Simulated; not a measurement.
# Na2Ge2Au2, PBE: a self-consistent calculation at fixed positions

Program: an electronic-structure code (development build), plane waves with its own PAW datasets. The cell is strained, with displaced atoms. It was generated, and needn't be a real material.

## Input

Lengths are in Å, energies in eV and positions fractional. Keys for the starting density, mixing and convergence are left out.

```yaml
crystal:
  lattice:
    - [-2.187324, 3.503035, 3.625883]
    - [4.407289, 0.047278, -0.026272]
    - [2.264708, 3.523148, -3.599775]
  atoms:
    - { symbol: Na, position: [0.584795, 0.594725, 0.404729] }
    - { symbol: Na, position: [0.221011, 0.735331, 0.759442] }
    - { symbol: Ge, position: [0.658019, 0.324869, 0.999148] }
    - { symbol: Ge, position: [0.004453, 0.314946, 0.360028] }
    - { symbol: Au, position: [0.196498, 0.994817, 0.196615] }
    - { symbol: Au, position: [0.801925, 0.010804, 0.790398] }
kpoints:
  mp_grid: { grid: [4, 5, 4], shift: [0.0, 0.0, 0.5] }
magnetization:
  spin_polarized: false
scf:
  occupations: { method: gaussian, width: 0.0801 }
  lower_state_search: "off"
hamiltonian:
  pseudopotentials: { kind: paw }
  xc: pbe
basis:
  ecutwfc: 420
```

## Result

- Free energy: -37862.8989 eV per cell, -6310.4831 eV per atom (its zero depends on the PAW datasets)
- Energy extrapolated to zero smearing: -37862.8970 eV per cell
- Valence electrons: 84
- k-points at the start of the run: 40
- Spin: not polarised

Electrons near each atom are the smooth valence density's integral over a sphere (radii in Å: Na 1.40, Ge 1.40, Au 1.40). The spheres may overlap, only waves up to 11 Å⁻¹ are summed, and the values aren't ionic charges.

| Atom | Electrons |
|---|---|
| Na 1 | 8.41 |
| Na 2 | 8.43 |
| Ge 3 | 13.12 |
| Ge 4 | 13.22 |
| Au 5 | 18.02 |
| Au 6 | 18.06 |

Long-wave Fourier components of the smooth valence density, as its integral over the cell times exp(-iG·r), in electrons:

| h k l | d, Å | Re | Im |
|---|---|---|---|
| 1 0 0 | 5.047 | 10.4 | 6.05 |
| 0 0 1 | 5.008 | 7.50 | -5.40 |
| 1 -1 -1 | 3.779 | 9.76 | -8.55 |
| 0 1 1 | 3.770 | -0.47 | -0.03 |
| 0 1 0 | 3.738 | 11.7 | -8.79 |
| 1 -1 0 | 3.697 | -1.81 | 0.64 |
| 1 0 -1 | 3.599 | 10.7 | 8.14 |
| 1 0 1 | 3.512 | -20.1 | 1.22 |
| 1 -1 -2 | 2.612 | 19.1 | -10.7 |
| 2 -1 -1 | 2.598 | 19.6 | -10.7 |
| 1 1 0 | 2.595 | 21.2 | -11.1 |
| 0 1 2 | 2.592 | -16.8 | -20.6 |
| 1 1 1 | 2.589 | -17.4 | 17.7 |
| 0 1 -1 | 2.561 | 17.6 | -10.4 |

This state isn't known to be the ground state.
